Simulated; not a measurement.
# Cu6B4Tm2, r2SCAN: a self-consistent calculation at fixed positions

Program: an electronic-structure code (development build), plane waves with its own PAW datasets. The cell is a known structure type with other elements put in, at an estimated volume. It was generated, and needn't be a real material.

## Input

Lengths are in Å, energies in eV and positions fractional. Keys for the starting density, mixing and convergence are left out.

```yaml
crystal:
  lattice:
    - [2.64868806, 4.58765937, 0.0]
    - [-2.64868806, 4.58765937, 0.0]
    - [0.0, 0.0, 5.73347262]
  atoms:
    - { symbol: Cu, position: [0.5, 0.5, 0.25], spin: 1.0 }
    - { symbol: Cu, position: [0.5, 0.5, 0.75], spin: 1.0 }
    - { symbol: Cu, position: [0.5, 0.0, 0.25], spin: 1.0 }
    - { symbol: Cu, position: [0.5, 0.0, 0.75], spin: 1.0 }
    - { symbol: Cu, position: [0.0, 0.5, 0.25], spin: 1.0 }
    - { symbol: Cu, position: [0.0, 0.5, 0.75], spin: 1.0 }
    - { symbol: B, position: [0.3333, 0.3334, 0.0], spin: 0.0 }
    - { symbol: B, position: [0.3333, 0.3334, 0.5], spin: 0.0 }
    - { symbol: B, position: [0.6666, 0.6667, 0.0], spin: 0.0 }
    - { symbol: B, position: [0.6666, 0.6667, 0.5], spin: 0.0 }
    - { symbol: Tm, position: [0.0, 0.0, 0.0], spin: 2.0 }
    - { symbol: Tm, position: [0.0, 0.0, 0.5], spin: 2.0 }
kpoints:
  mp_grid: { grid: [4, 4, 3], shift: [0.0, 0.0, 0.5] }
magnetization:
  spin_polarized: true
scf:
  occupations: { method: gaussian, width: 0.0612 }
hamiltonian:
  pseudopotentials: { kind: paw }
  xc: r2scan
basis:
  ecutwfc: 500
```

## Result

- Free energy: -66258.2596 eV per cell, -5521.5216 eV per atom (its zero depends on the PAW datasets)
- Energy extrapolated to zero smearing: -66258.2565 eV per cell
- Valence electrons: 172
- k-points at the start of the run: 26 (the crystal's symmetry wasn't imposed)
- Spin: collinear
- Total spin moment of the cell: about 3.1 μB

Electrons near each atom are the smooth valence density's integral over a sphere (radii in Å: Cu 1.40, B 1.15, Tm 1.40). The spheres may overlap, only waves up to 11 Å⁻¹ are summed, and the values aren't ionic charges. The spin moments are the program's own, from other spheres that don't overlap.

| Atom | Electrons | Spin moment, μB |
|---|---|---|
| Cu 1 | 19.24 | 0.00 |
| Cu 2 | 19.24 | 0.00 |
| Cu 3 | 19.24 | 0.00 |
| Cu 4 | 19.24 | 0.00 |
| Cu 5 | 19.24 | 0.00 |
| Cu 6 | 19.24 | 0.00 |
| B 7 | 2.90 | 0.00 |
| B 8 | 2.90 | 0.00 |
| B 9 | 2.90 | 0.00 |
| B 10 | 2.90 | 0.00 |
| Tm 11 | 20.98 | 1.56 |
| Tm 12 | 20.98 | 1.56 |

Long-wave Fourier components of the smooth valence density, as its integral over the cell times exp(-iG·r), in electrons:

| h k l | d, Å | Re | Im |
|---|---|---|---|
| 0 1 0 | 4.588 | 0.15 | 0.00 |
| 1 0 0 | 4.588 | 0.15 | 0.00 |
| 1 1 0 | 4.588 | 0.15 | 0.00 |
| 0 0 2 | 2.867 | -49.8 | 0.00 |
| 1 -1 0 | 2.649 | 5.80 | 0.00 |
| 1 2 0 | 2.649 | 5.77 | 0.00 |
| 2 1 0 | 2.649 | 5.80 | 0.00 |
| 0 1 2 | 2.431 | 51.6 | 0.00 |
| 0 1 -2 | 2.431 | 51.6 | 0.00 |
| 1 0 2 | 2.431 | 51.6 | 0.00 |
| 1 0 -2 | 2.431 | 51.6 | 0.00 |
| 1 1 2 | 2.431 | 51.6 | 0.00 |
| 1 1 -2 | 2.431 | 51.6 | 0.00 |
| 0 2 0 | 2.294 | 99.6 | 0.00 |

This state isn't known to be the ground state. An open f shell has many self-consistent states, and a run often ends in a higher one.
